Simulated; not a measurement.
# Ba2YbVO6, PBE: a self-consistent calculation at fixed positions

Program: an electronic-structure code (development build), plane waves with its own PAW datasets. The cell is a known structure type with other elements put in, then strained and with its atoms displaced. It was generated, and needn't be a real material.

## Input

Lengths are in Å, energies in eV and positions fractional. Keys for the starting density, mixing and convergence are left out.

```yaml
crystal:
  lattice:
    - [-0.073903, 4.34664, 4.095156]
    - [4.168976, -0.055839, 4.077093]
    - [4.12776, 4.28736, -0.014623]
  atoms:
    - { symbol: Ba, position: [0.317962, 0.251664, 0.206862] }
    - { symbol: Ba, position: [0.766334, 0.771896, 0.738426] }
    - { symbol: Yb, position: [0.537705, 0.484572, 0.487857] }
    - { symbol: V, position: [0.025524, 0.932892, 0.041698] }
    - { symbol: O, position: [0.76654, 0.246011, 0.26396] }
    - { symbol: O, position: [0.236941, 0.791784, 0.260884] }
    - { symbol: O, position: [0.301518, 0.745952, 0.742789] }
    - { symbol: O, position: [0.712668, 0.257053, 0.747864] }
    - { symbol: O, position: [0.288266, 0.215418, 0.721938] }
    - { symbol: O, position: [0.741622, 0.753755, 0.262876] }
kpoints:
  mp_grid: { grid: [4, 4, 4], shift: [0.0, 0.5, 0.5] }
magnetization:
  spin_polarized: false
scf:
  occupations: { method: fermi_dirac }
  lower_state_search: "off"
hamiltonian:
  pseudopotentials: { kind: paw }
  xc: pbe
basis:
  ecutwfc: 420
```

## Result

- Free energy: -32019.4801 eV per cell, -3201.9480 eV per atom (its zero depends on the PAW datasets)
- Energy extrapolated to zero smearing: -32019.3408 eV per cell
- Valence electrons: 93
- k-points at the start of the run: 32
- Spin: not polarised

Electrons near each atom are the smooth valence density's integral over a sphere (radii in Å: Ba 1.40, Yb 1.40, V 1.40, O 0.95). The spheres may overlap, only waves up to 11 Å⁻¹ are summed, and the values aren't ionic charges.

| Atom | Electrons |
|---|---|
| Ba 1 | 7.40 |
| Ba 2 | 7.38 |
| Yb 3 | 23.15 |
| V 4 | 12.33 |
| O 5 | 5.67 |
| O 6 | 5.61 |
| O 7 | 5.59 |
| O 8 | 5.70 |
| O 9 | 5.57 |
| O 10 | 5.72 |

Long-wave Fourier components of the smooth valence density, as its integral over the cell times exp(-iG·r), in electrons:

| h k l | d, Å | Re | Im |
|---|---|---|---|
| 1 0 0 | 4.911 | -14.9 | 3.89 |
| 0 1 0 | 4.882 | -7.23 | 1.99 |
| 0 0 1 | 4.824 | -11.4 | -3.92 |
| 1 1 1 | 4.800 | -10.5 | 1.26 |
| 1 0 1 | 4.344 | 27.5 | -10.5 |
| 0 1 1 | 4.184 | 27.6 | 3.37 |
| 1 1 0 | 4.093 | 28.2 | 1.50 |
| 1 -1 0 | 3.055 | 20.4 | -13.6 |
| 2 1 1 | 2.980 | 20.3 | -13.4 |
| 0 1 -1 | 2.978 | 20.2 | 4.95 |
| 1 1 2 | 2.974 | 22.1 | 1.47 |
| 1 0 -1 | 2.938 | 20.8 | -2.32 |
| 1 2 1 | 2.914 | 20.7 | 1.15 |
| 2 0 1 | 2.618 | -7.56 | 2.47 |

This state isn't known to be the ground state.
